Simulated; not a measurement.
# Pb2Cs2Br6O, a composed functional: a self-consistent calculation at fixed positions

Program: an electronic-structure code (development build), plane waves with its own PAW datasets. The cell is a crystal's, with a point defect. It was generated, and needn't be a real material.

## Input

Lengths are in Å, energies in eV and positions fractional. Keys for the starting density, mixing and convergence are left out.

```yaml
crystal:
  lattice:
    - [11.510331, 0.062961, 0.028477]
    - [0.031481, 5.60065, -0.058897]
    - [0.014238, -0.058897, 5.523963]
  atoms:
    - { symbol: Pb, position: [0.249769, 0.505124, 0.514835] }
    - { symbol: Pb, position: [0.761684, 0.526544, 0.518077] }
    - { symbol: Cs, position: [0.005785, 0.003155, 0.981141] }
    - { symbol: Cs, position: [0.494351, 0.019638, 0.020875] }
    - { symbol: Br, position: [0.010716, 0.514988, 0.537219] }
    - { symbol: Br, position: [0.489296, 0.527595, 0.538424] }
    - { symbol: Br, position: [0.240343, 0.996357, 0.492813] }
    - { symbol: Br, position: [0.743197, 0.958339, 0.491028] }
    - { symbol: Br, position: [0.240567, 0.549958, 0.022444] }
    - { symbol: Br, position: [0.738072, 0.504186, 0.017052] }
    - { symbol: O, position: [0.129911, 0.772159, 0.554852] }
kpoints:
  mp_grid: { grid: [2, 3, 3], shift: [0.5, 0.5, 0.0] }
magnetization:
  spin_polarized: false
scf:
  occupations: { method: cold, width: 0.0807 }
  lower_state_search: "off"
hamiltonian:
  pseudopotentials: { kind: paw }
  xc:
    exchange: { pbe: { weight: 1.0, kappa: 1.145, mu: 0.2058 } }
    correlation: pbesol
basis:
  ecutwfc: 420
```

## Result

- Free energy: -52450.1867 eV per cell, -4768.1988 eV per atom (its zero depends on the PAW datasets)
- Energy extrapolated to zero smearing: -52450.1867 eV per cell
- Valence electrons: 94
- k-points at the start of the run: 9
- Spin: not polarised

Electrons near each atom are the smooth valence density's integral over a sphere (radii in Å: Pb 1.40, Cs 1.40, Br 1.40, O 0.95). The spheres may overlap, only waves up to 11 Å⁻¹ are summed, and the values aren't ionic charges.

| Atom | Electrons |
|---|---|
| Pb 1 | 12.26 |
| Pb 2 | 12.09 |
| Cs 3 | 6.69 |
| Cs 4 | 6.68 |
| Br 5 | 6.29 |
| Br 6 | 6.13 |
| Br 7 | 6.47 |
| Br 8 | 6.24 |
| Br 9 | 6.17 |
| Br 10 | 6.15 |
| O 11 | 5.78 |

Long-wave Fourier components of the smooth valence density, as its integral over the cell times exp(-iG·r), in electrons:

| h k l | d, Å | Re | Im |
|---|---|---|---|
| 1 0 0 | 11.510 | 5.00 | -5.77 |
| 2 0 0 | 5.755 | -21.3 | -6.53 |
| 0 1 0 | 5.599 | -20.1 | 11.6 |
| 0 0 1 | 5.523 | -25.7 | 4.78 |
| 1 1 0 | 5.058 | 2.76 | 3.56 |
| 1 -1 0 | 5.013 | -2.76 | -4.40 |
| 1 0 1 | 4.990 | -3.19 | 6.65 |
| 1 0 -1 | 4.969 | -5.51 | 1.20 |
| 2 1 0 | 4.036 | 24.6 | -6.12 |
| 2 0 1 | 3.995 | 21.3 | 4.47 |
| 2 -1 0 | 3.991 | 14.3 | 2.40 |
| 0 1 -1 | 3.974 | 20.6 | -4.87 |
| 2 0 -1 | 3.974 | 18.3 | 1.64 |
| 0 1 1 | 3.891 | 16.5 | -11.0 |

This state isn't known to be the ground state.
